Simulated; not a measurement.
# ThZn2, PBE: a self-consistent calculation at fixed positions

Program: an electronic-structure code (development build), plane waves with its own PAW datasets. The cell matches entry 1527750 of the Crystallography Open Database, at 1.020 times its volume per atom.

## Input

Lengths are in Å, energies in eV and positions fractional. Keys for the starting density, mixing and convergence are left out.

```yaml
crystal:
  lattice:
    - [4.22734706, 0.0, 0.0]
    - [-2.11367353, 3.66099327, 0.0]
    - [0.0, 0.0, 4.19715173]
  atoms:
    - { symbol: Th, position: [0.0, 0.0, 0.0] }
    - { symbol: Zn, position: [0.3333, 0.6667, 0.5] }
    - { symbol: Zn, position: [0.6666, 0.3333, 0.5] }
kpoints:
  mp_grid: { grid: [5, 5, 4], shift: [0.0, 0.0, 0.5] }
magnetization:
  spin_polarized: false
scf:
  occupations: { method: gaussian, width: 0.2797 }
hamiltonian:
  pseudopotentials: { kind: paw }
  xc: pbe
basis:
  ecutwfc: 420
```

## Result

- Free energy: -19872.3990 eV per cell, -6624.1330 eV per atom (its zero depends on the PAW datasets)
- Energy extrapolated to zero smearing: -19872.3056 eV per cell
- Valence electrons: 36
- k-points at the start of the run: 18
- Spin: not polarised

Electrons near each atom are the smooth valence density's integral over a sphere (radii in Å: Th 1.40, Zn 1.40). The spheres may overlap, only waves up to 11 Å⁻¹ are summed, and the values aren't ionic charges.

| Atom | Electrons |
|---|---|
| Th 1 | 8.43 |
| Zn 2 | 11.58 |
| Zn 3 | 11.58 |

Long-wave Fourier components of the smooth valence density, as its integral over the cell times exp(-iG·r), in electrons:

| h k l | d, Å | Re | Im |
|---|---|---|---|
| 0 0 1 | 4.197 | -13.3 | 0.00 |
| 0 1 0 | 3.661 | -3.99 | 0.00 |
| 1 0 0 | 3.661 | -4.00 | 0.00 |
| 1 -1 0 | 3.661 | -4.00 | 0.00 |
| 0 1 1 | 2.759 | 11.1 | 0.00 |
| 0 1 -1 | 2.759 | 11.1 | 0.00 |
| 1 0 1 | 2.759 | 11.1 | 0.00 |
| 1 0 -1 | 2.759 | 11.1 | 0.00 |
| 1 -1 1 | 2.759 | 11.1 | 0.00 |
| 1 -1 -1 | 2.759 | 11.1 | 0.00 |
| 1 1 0 | 2.114 | 14.6 | 0.00 |
| 1 -2 0 | 2.114 | 14.6 | 0.00 |
| 2 -1 0 | 2.114 | 14.6 | 0.01 |
| 0 0 2 | 2.099 | 14.5 | 0.00 |

This state isn't known to be the ground state.
